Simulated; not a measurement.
# OGeNH3Cl, r2SCAN: a self-consistent calculation at fixed positions

Program: an electronic-structure code (development build), plane waves with its own PAW datasets. The system is an isolated atom, molecule or cluster in a periodic box.

## Input

Lengths are in Å, energies in eV and positions fractional. Keys for the starting density, mixing and convergence are left out.

```yaml
crystal:
  lattice:
    - [13.028402, 0.0, 0.0]
    - [0.0, 14.107001, 0.0]
    - [0.0, 0.0, 12.427864]
  atoms:
    - { symbol: O, position: [0.432803819, 0.481407768, 0.394766925], spin: 1.0 }
    - { symbol: Ge, position: [0.457791375, 0.492743979, 0.545151196] }
    - { symbol: "N", position: [0.56797136, 0.410456459, 0.586491879] }
    - { symbol: H, position: [0.364210303, 0.460622076, 0.605233075] }
    - { symbol: Cl, position: [0.496424889, 0.641887225, 0.578133467] }
    - { symbol: H, position: [0.572743787, 0.358112775, 0.521747438] }
    - { symbol: H, position: [0.635789697, 0.446630122, 0.567913747] }
kpoints:
  mp_grid: { grid: [1, 1, 1], shift: [0.0, 0.0, 0.0] }
magnetization:
  spin_polarized: true
scf:
  occupations: { method: gaussian, width: 0.0199 }
hamiltonian:
  pseudopotentials: { kind: paw }
  xc: r2scan
basis:
  ecutwfc: 500
```

## Result

- Free energy: -6386.2336 eV per cell, -912.3191 eV per atom (its zero depends on the PAW datasets)
- Energy extrapolated to zero smearing: -6386.2336 eV per cell
- Valence electrons: 35
- k-points at the start of the run: 1
- Spin: collinear
- Total spin moment of the cell: about 1.0 μB

Electrons near each atom are the smooth valence density's integral over a sphere (radii in Å: O 0.95, Ge 1.40, N 1.02, H 0.66, Cl 1.28). The spheres may overlap, only waves up to 11 Å⁻¹ are summed, and the values aren't ionic charges. The spin moments are the program's own, from other spheres that don't overlap.

| Atom | Electrons | Spin moment, μB |
|---|---|---|
| O 1 | 5.36 | 0.79 |
| Ge 2 | 13.55 | 0.00 |
| N 3 | 5.16 | 0.02 |
| H 4 | 0.70 | 0.01 |
| Cl 5 | 6.21 | -0.01 |
| H 6 | 0.83 | 0.00 |
| H 7 | 0.91 | 0.00 |

Long-wave Fourier components of the smooth valence density, as its integral over the cell times exp(-iG·r), in electrons:

| h k l | d, Å | Re | Im |
|---|---|---|---|
| 0 1 0 | 14.107 | -30.4 | 0.13 |
| 1 0 0 | 13.028 | -31.9 | -3.73 |
| 0 0 1 | 12.428 | -30.3 | 6.95 |
| 1 1 0 | 9.571 | 28.8 | 3.45 |
| 1 -1 0 | 9.571 | 26.6 | 4.65 |
| 0 1 1 | 9.325 | 25.5 | -5.22 |
| 0 1 -1 | 9.325 | 27.3 | 5.04 |
| 1 0 1 | 8.993 | 26.2 | -3.16 |
| 1 0 -1 | 8.993 | 29.2 | 9.55 |
| 1 1 1 | 7.583 | -22.7 | 2.46 |
| 1 1 -1 | 7.583 | -27.4 | -8.45 |
| 1 -1 1 | 7.583 | -22.9 | -0.09 |
| 1 -1 -1 | 7.583 | -23.3 | -7.82 |
| 0 2 0 | 7.053 | 20.2 | 2.46 |

This state isn't known to be the ground state.
